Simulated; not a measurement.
# Th2S2O2, r2SCAN: a self-consistent calculation at fixed positions

Program: an electronic-structure code (development build), plane waves with its own PAW datasets. The cell is a known structure type with other elements put in, at an estimated volume. It was generated, and needn't be a real material.

## Input

Lengths are in Å, energies in eV and positions fractional. Keys for the starting density, mixing and convergence are left out.

```yaml
crystal:
  lattice:
    - [3.887328, 0.0, 0.0]
    - [0.0, 3.887328, 0.0]
    - [0.0, 0.0, 6.792181]
  atoms:
    - { symbol: Th, position: [0.25, 0.25, 0.18955] }
    - { symbol: Th, position: [0.75, 0.75, 0.81045] }
    - { symbol: S, position: [0.25, 0.25, 0.6367] }
    - { symbol: S, position: [0.75, 0.75, 0.3633] }
    - { symbol: O, position: [0.75, 0.25, 0.0] }
    - { symbol: O, position: [0.25, 0.75, 0.0] }
kpoints:
  mp_grid: { grid: [5, 5, 3], shift: [0.0, 0.0, 0.5] }
magnetization:
  spin_polarized: false
scf:
  occupations: { method: fermi_dirac }
  lower_state_search: "off"
hamiltonian:
  pseudopotentials: { kind: paw }
  xc: r2scan
basis:
  ecutwfc: 500
```

## Result

- Free energy: -29452.5511 eV per cell, -4908.7585 eV per atom (its zero depends on the PAW datasets)
- Energy extrapolated to zero smearing: -29452.5511 eV per cell
- Valence electrons: 48
- k-points at the start of the run: 12
- Spin: not polarised

Electrons near each atom are the smooth valence density's integral over a sphere (radii in Å: Th 1.40, S 1.32, O 0.95). The spheres may overlap, only waves up to 11 Å⁻¹ are summed, and the values aren't ionic charges.

| Atom | Electrons |
|---|---|
| Th 1 | 8.60 |
| Th 2 | 8.60 |
| S 3 | 5.47 |
| S 4 | 5.47 |
| O 5 | 5.86 |
| O 6 | 5.86 |

Long-wave Fourier components of the smooth valence density, as its integral over the cell times exp(-iG·r), in electrons:

| h k l | d, Å | Re | Im |
|---|---|---|---|
| 0 0 1 | 6.792 | 11.5 | 0.00 |
| 0 0 2 | 3.396 | 1.74 | 0.00 |
| 0 1 1 | 3.374 | -3.88 | 0.00 |
| 0 1 -1 | 3.374 | 3.88 | 0.00 |
| 1 0 1 | 3.374 | -3.88 | 0.00 |
| 1 0 -1 | 3.374 | 3.88 | 0.00 |
| 1 1 0 | 2.749 | -2.36 | 0.00 |
| 1 -1 0 | 2.749 | 2.36 | 0.00 |
| 0 1 2 | 2.558 | -7.50 | 0.00 |
| 0 1 -2 | 2.558 | 7.50 | 0.00 |
| 1 0 2 | 2.558 | -7.50 | 0.00 |
| 1 0 -2 | 2.558 | 7.50 | 0.00 |
| 1 1 1 | 2.548 | 8.60 | 0.00 |
| 1 1 -1 | 2.548 | 8.60 | 0.00 |

This state isn't known to be the ground state.
